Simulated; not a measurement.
# Rh6Er2, r2SCAN: a self-consistent calculation at fixed positions

Program: an electronic-structure code (development build), plane waves with its own PAW datasets. The cell is a known structure type with other elements put in, at an estimated volume. It was generated, and needn't be a real material.

## Input

Lengths are in Å, energies in eV and positions fractional. Keys for the starting density, mixing and convergence are left out.

```yaml
crystal:
  lattice:
    - [4.07154063, 0.0, 4.07154063]
    - [0.0, 4.07154063, 0.0]
    - [4.07154063, 0.0, -4.07154063]
  atoms:
    - { symbol: Rh, position: [0.25, 0.5, 0.75] }
    - { symbol: Rh, position: [0.75, 0.5, 0.25] }
    - { symbol: Rh, position: [0.0, 0.0, 0.5] }
    - { symbol: Rh, position: [0.5, 0.0, 0.0] }
    - { symbol: Rh, position: [0.25, 0.5, 0.25] }
    - { symbol: Rh, position: [0.75, 0.5, 0.75] }
    - { symbol: Er, position: [0.0, 0.0, 0.0] }
    - { symbol: Er, position: [0.5, 0.0, 0.5] }
kpoints:
  mp_grid: { grid: [3, 5, 3], shift: [0.5, 0.0, 0.5] }
magnetization:
  spin_polarized: true
scf:
  occupations: { method: fermi_dirac }
hamiltonian:
  pseudopotentials: { kind: paw }
  xc: r2scan
basis:
  ecutwfc: 500
```

## Result

- Free energy: -62695.0822 eV per cell, -7836.8853 eV per atom (its zero depends on the PAW datasets)
- Energy extrapolated to zero smearing: -62694.9709 eV per cell
- Valence electrons: 146
- k-points at the start of the run: 23 (the crystal's symmetry wasn't imposed)
- Spin: collinear
- Total spin moment of the cell: about 6.0 μB

Electrons near each atom are the smooth valence density's integral over a sphere (radii in Å: Rh 1.40, Er 1.40). The spheres may overlap, only waves up to 11 Å⁻¹ are summed, and the values aren't ionic charges. The spin moments are the program's own, from other spheres that don't overlap.

| Atom | Electrons | Spin moment, μB |
|---|---|---|
| Rh 1 | 16.23 | 0.01 |
| Rh 2 | 16.23 | 0.01 |
| Rh 3 | 16.23 | 0.01 |
| Rh 4 | 16.23 | 0.01 |
| Rh 5 | 16.23 | 0.01 |
| Rh 6 | 16.23 | 0.01 |
| Er 7 | 20.05 | 2.97 |
| Er 8 | 20.05 | 2.97 |

Long-wave Fourier components of the smooth valence density, as its integral over the cell times exp(-iG·r), in electrons:

| h k l | d, Å | Re | Im |
|---|---|---|---|
| 0 1 0 | 4.072 | 7.85 | 0.00 |
| 1 0 1 | 4.072 | 7.81 | 0.00 |
| 1 0 -1 | 4.072 | 7.81 | 0.00 |
| 0 0 2 | 2.879 | 7.27 | 0.00 |
| 1 1 1 | 2.879 | 7.28 | 0.00 |
| 1 1 -1 | 2.879 | 7.28 | 0.00 |
| 1 -1 1 | 2.879 | 7.28 | 0.00 |
| 1 -1 -1 | 2.879 | 7.28 | 0.00 |
| 2 0 0 | 2.879 | 7.27 | 0.00 |
| 0 1 2 | 2.351 | 73.7 | 0.00 |
| 0 1 -2 | 2.351 | 73.7 | 0.00 |
| 2 1 0 | 2.351 | 73.7 | 0.00 |
| 2 -1 0 | 2.351 | 73.7 | 0.00 |
| 0 2 0 | 2.036 | 61.7 | 0.00 |

This state isn't known to be the ground state. An open f shell has many self-consistent states, and a run often ends in a higher one.
